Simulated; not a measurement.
# Zn2Ce2, PBE: a self-consistent calculation at fixed positions

Program: an electronic-structure code (development build), plane waves with its own PAW datasets. The cell is a known structure type with other elements put in, at an estimated volume. It was generated, and needn't be a real material.

## Input

Lengths are in Å, energies in eV and positions fractional. Keys for the starting density, mixing and convergence are left out.

```yaml
crystal:
  lattice:
    - [3.644763, 0.0, 0.0]
    - [0.0, 3.644763, 0.0]
    - [0.0, 0.0, 7.289526]
  atoms:
    - { symbol: Zn, position: [0.0, 0.0, 0.0] }
    - { symbol: Ce, position: [0.5, 0.5, 0.25], spin: 0.88, spin_axis: [0.17222, 0.98437, 0.03674] }
    - { symbol: Zn, position: [0.0, 0.0, 0.5] }
    - { symbol: Ce, position: [0.5, 0.5, 0.75], spin: 0.88, spin_axis: [-0.46996, -0.81616, 0.33619] }
kpoints:
  mp_grid: { grid: [5, 5, 3], shift: [0.5, 0.5, 0.0] }
magnetization:
  noncollinear: true
  spin_orbit: false
scf:
  occupations: { method: fermi_dirac }
hamiltonian:
  pseudopotentials: { kind: paw }
  xc: pbe
basis:
  ecutwfc: 420
```

## Result

The moments were held by a constraint that the input above leaves out: spin_locking {"lock_directions": true}.

- Free energy: -19790.1831 eV per cell, -4947.5458 eV per atom (its zero depends on the PAW datasets)
- Energy extrapolated to zero smearing: -19789.9705 eV per cell
- Valence electrons: 48
- k-points at the start of the run: 12
- Spin: spinor wavefunctions
- Total spin moment of the cell: about (-0.3, 0.1, 0.3) μB

Electrons near each atom are the smooth valence density's integral over a sphere (radii in Å: Zn 1.40, Ce 1.40). The spheres may overlap, only waves up to 11 Å⁻¹ are summed, and the values aren't ionic charges. The spin moments are the program's own, under a smooth weight round each atom that overlaps its neighbours', so an atom can show some of a neighbour's spin and they needn't add up to the total.

| Atom | Electrons | Spin moment (x, y, z), μB |
|---|---|---|
| Zn 1 | 11.18 | 0.00, 0.00, 0.00 |
| Ce 2 | 9.46 | 0.11, 0.62, 0.02 |
| Zn 3 | 11.18 | 0.00, 0.00, 0.00 |
| Ce 4 | 9.46 | -0.30, -0.52, 0.21 |

Long-wave Fourier components of the smooth valence density, as its integral over the cell times exp(-iG·r), in electrons:

| h k l | d, Å | Re | Im |
|---|---|---|---|
| 0 0 2 | 3.645 | 6.57 | 0.00 |
| 0 1 0 | 3.645 | 6.57 | 0.00 |
| 1 0 0 | 3.645 | 6.57 | 0.00 |
| 0 1 2 | 2.577 | 22.1 | 0.00 |
| 0 1 -2 | 2.577 | 22.1 | 0.00 |
| 1 0 2 | 2.577 | 22.1 | 0.00 |
| 1 0 -2 | 2.577 | 22.1 | 0.00 |
| 1 1 0 | 2.577 | 22.0 | 0.00 |
| 1 -1 0 | 2.577 | 22.0 | 0.00 |
| 1 1 2 | 2.104 | 9.23 | 0.00 |
| 1 1 -2 | 2.104 | 9.23 | 0.00 |
| 1 -1 2 | 2.104 | 9.23 | 0.00 |
| 1 -1 -2 | 2.104 | 9.23 | 0.00 |
| 0 0 4 | 1.822 | 13.6 | 0.00 |

An open f shell has many self-consistent states, and a run often ends in a higher one.
